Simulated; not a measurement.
# Sm3C, a composed functional: a self-consistent calculation at fixed positions

Program: an electronic-structure code (development build), plane waves with its own PAW datasets. The cell is a known structure type with other elements put in, at an estimated volume. It was generated, and needn't be a real material.

## Input

Lengths are in Å, energies in eV and positions fractional. Keys for the starting density, mixing and convergence are left out.

```yaml
crystal:
  lattice:
    - [5.166165, 0.0, 0.0]
    - [0.0, 5.166165, 0.0]
    - [0.0, 0.0, 5.166165]
  atoms:
    - { symbol: Sm, position: [0.0, 0.5, 0.5] }
    - { symbol: Sm, position: [0.5, 0.0, 0.5] }
    - { symbol: Sm, position: [0.5, 0.5, 0.0] }
    - { symbol: C, position: [0.0, 0.0, 0.0] }
kpoints:
  mp_grid: { grid: [2, 2, 2], shift: [0, 0, 0] }
magnetization:
  spin_polarized: false
scf:
  occupations: { method: fermi_dirac }
hamiltonian:
  pseudopotentials: { kind: paw }
  xc: { preset: r2scan0, exx: 0.305 }
basis:
  ecutwfc: 500
```

## Result

The hybrid ran on the mesh above. Its free energy and density were then corrected to a 4×4×4 mesh, by adding the change that an r2SCAN run showed between the two meshes.

- Free energy: -24994.2677 eV per cell, -6248.5669 eV per atom (its zero depends on the PAW datasets)
- Valence electrons: 52
- Spin: not polarised

Electrons near each atom are the smooth valence density's integral over a sphere (radii in Å: Sm 1.40, C 1.06). The spheres may overlap, only waves up to 11 Å⁻¹ are summed, and the values aren't ionic charges.

| Atom | Electrons |
|---|---|
| Sm 1 | 13.75 |
| Sm 2 | 13.75 |
| Sm 3 | 13.75 |
| C 4 | 3.03 |

Long-wave Fourier components of the smooth valence density, as its integral over the cell times exp(-iG·r), in electrons:

| h k l | d, Å | Re | Im |
|---|---|---|---|
| 0 0 1 | 5.166 | -9.09 | 0.00 |
| 0 1 0 | 5.166 | -9.09 | 0.00 |
| 1 0 0 | 5.166 | -9.09 | 0.00 |
| 0 1 1 | 3.653 | -7.20 | 0.00 |
| 0 1 -1 | 3.653 | -7.18 | 0.00 |
| 1 0 1 | 3.653 | -7.18 | 0.00 |
| 1 0 -1 | 3.653 | -7.20 | 0.00 |
| 1 1 0 | 3.653 | -7.18 | 0.00 |
| 1 -1 0 | 3.653 | -7.20 | 0.00 |
| 1 1 1 | 2.983 | 28.4 | 0.00 |
| 1 1 -1 | 2.983 | 28.4 | 0.00 |
| 1 -1 1 | 2.983 | 28.4 | 0.00 |
| 1 -1 -1 | 2.983 | 28.4 | 0.00 |
| 0 0 2 | 2.583 | 24.5 | 0.00 |

A later search on this cell and these settings reached a state 44 meV per atom lower, so the state above isn't the ground state.
